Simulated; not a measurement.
# Pd2Te6Co2, a composed functional: a self-consistent calculation at fixed positions

Program: an electronic-structure code (development build), plane waves with its own PAW datasets. The cell is a stack of two films. It was generated, and needn't be a real material.

## Input

Lengths are in Å, energies in eV and positions fractional. Keys for the starting density, mixing and convergence are left out.

```yaml
crystal:
  lattice:
    - [4.046841, 0.013087, 0.002106]
    - [-0.017322, -5.346444, 0.007789]
    - [0.005669, -0.01584, 10.974356]
  atoms:
    - { symbol: Pd, position: [0.380714, 0.938954, 0.048247], spin: 1.0 }
    - { symbol: Pd, position: [0.889295, 0.909602, 0.362695], spin: 1.0 }
    - { symbol: Te, position: [0.837402, 0.204344, 0.149078] }
    - { symbol: Te, position: [0.355918, 0.200135, 0.502404] }
    - { symbol: Te, position: [0.340095, 0.686987, 0.254328] }
    - { symbol: Te, position: [0.939461, 0.683053, 0.593481] }
    - { symbol: Co, position: [0.50072, 0.924186, 0.720532], spin: 3.0 }
    - { symbol: Co, position: [0.481989, 0.407847, 0.712924], spin: 3.0 }
    - { symbol: Te, position: [0.952799, 0.165355, 0.800289] }
    - { symbol: Te, position: [0.489263, 0.663199, 0.903716] }
kpoints:
  mp_grid: { grid: [5, 4, 2], shift: [0.5, 0.5, 0.0] }
magnetization:
  spin_polarized: true
scf:
  occupations: { method: fermi_dirac }
hamiltonian:
  pseudopotentials: { kind: paw }
  xc: { exchange: { b88: 0.27, pbe: 0.73 }, correlation: pbe }
basis:
  ecutwfc: 420
```

## Result

- Free energy: -66125.4801 eV per cell, -6612.5480 eV per atom (its zero depends on the PAW datasets)
- Energy extrapolated to zero smearing: -66125.3448 eV per cell
- Valence electrons: 166
- k-points at the start of the run: 20
- Spin: collinear, with every site's spin moment under 0.01 μB

Electrons near each atom are the smooth valence density's integral over a sphere (radii in Å: Pd 1.40, Te 1.40, Co 1.39). The spheres may overlap, only waves up to 11 Å⁻¹ are summed, and the values aren't ionic charges.

| Atom | Electrons |
|---|---|
| Pd 1 | 17.63 |
| Pd 2 | 17.31 |
| Te 3 | 14.02 |
| Te 4 | 14.02 |
| Te 5 | 14.08 |
| Te 6 | 14.04 |
| Co 7 | 16.89 |
| Co 8 | 16.83 |
| Te 9 | 14.17 |
| Te 10 | 14.44 |

Long-wave Fourier components of the smooth valence density, as its integral over the cell times exp(-iG·r), in electrons:

| h k l | d, Å | Re | Im |
|---|---|---|---|
| 0 0 1 | 10.974 | -3.62 | 18.3 |
| 0 0 2 | 5.487 | -22.5 | -10.2 |
| 0 1 0 | 5.346 | 25.4 | 11.7 |
| 0 1 1 | 4.812 | 13.7 | -10.1 |
| 0 1 -1 | 4.801 | -4.16 | 12.5 |
| 1 0 0 | 4.047 | -25.0 | -4.11 |
| 0 1 2 | 3.835 | -4.53 | 4.94 |
| 0 1 -2 | 3.824 | 16.3 | -2.38 |
| 1 0 1 | 3.798 | -15.7 | -24.0 |
| 1 0 -1 | 3.796 | -13.1 | 19.0 |
| 0 0 3 | 3.658 | 5.97 | -17.1 |
| 1 0 2 | 3.259 | 2.41 | -2.22 |
| 1 0 -2 | 3.255 | 7.56 | -17.9 |
| 1 -1 0 | 3.237 | 0.47 | 13.2 |

This state isn't known to be the ground state.
